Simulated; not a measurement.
# N, PBE: a self-consistent calculation at fixed positions

Program: an electronic-structure code (development build), plane waves with its own PAW datasets. The system is an isolated atom, molecule or cluster in a periodic box.

## Input

Lengths are in Å, energies in eV and positions fractional. Keys for the starting density, mixing and convergence are left out.

```yaml
crystal:
  lattice:
    - [8.662689, 0.0, 0.0]
    - [0.0, 8.662689, 0.0]
    - [0.0, 0.0, 8.662689]
  atoms:
    - { symbol: "N", position: [0.5, 0.5, 0.5], spin: 3.0 }
kpoints:
  mp_grid: { grid: [1, 1, 1], shift: [0.0, 0.0, 0.0] }
magnetization:
  spin_polarized: true
scf:
  occupations: { method: gaussian, width: 0.0707 }
hamiltonian:
  pseudopotentials: { kind: paw }
  xc: pbe
basis:
  ecutwfc: 420
```

## Result

- Free energy: -378.7300 eV per cell, -378.7300 eV per atom (its zero depends on the PAW datasets)
- Energy extrapolated to zero smearing: -378.7300 eV per cell
- Valence electrons: 5
- k-points at the start of the run: 1
- Spin: collinear
- Total spin moment of the cell: about 3.0 μB

Electrons near each atom are the smooth valence density's integral over a sphere (radii in Å: N 1.02). The spheres may overlap, only waves up to 11 Å⁻¹ are summed, and the values aren't ionic charges. The spin moments are the program's own, from other spheres that don't overlap.

| Atom | Electrons | Spin moment, μB |
|---|---|---|
| N 1 | 4.03 | 3.00 |

Long-wave Fourier components of the smooth valence density, as its integral over the cell times exp(-iG·r), in electrons:

| h k l | d, Å | Re | Im |
|---|---|---|---|
| 0 0 1 | 8.663 | -4.71 | 0.00 |
| 0 1 0 | 8.663 | -4.71 | 0.00 |
| 1 0 0 | 8.663 | -4.71 | 0.00 |
| 0 1 1 | 6.125 | 4.44 | 0.00 |
| 0 1 -1 | 6.125 | 4.44 | 0.00 |
| 1 0 1 | 6.125 | 4.44 | 0.00 |
| 1 0 -1 | 6.125 | 4.44 | 0.00 |
| 1 1 0 | 6.125 | 4.44 | 0.00 |
| 1 -1 0 | 6.125 | 4.44 | 0.00 |
| 1 1 1 | 5.001 | -4.19 | 0.00 |
| 1 1 -1 | 5.001 | -4.19 | 0.00 |
| 1 -1 1 | 5.001 | -4.19 | 0.00 |
| 1 -1 -1 | 5.001 | -4.19 | 0.00 |
| 0 0 2 | 4.331 | 3.96 | 0.00 |

This state isn't known to be the ground state.
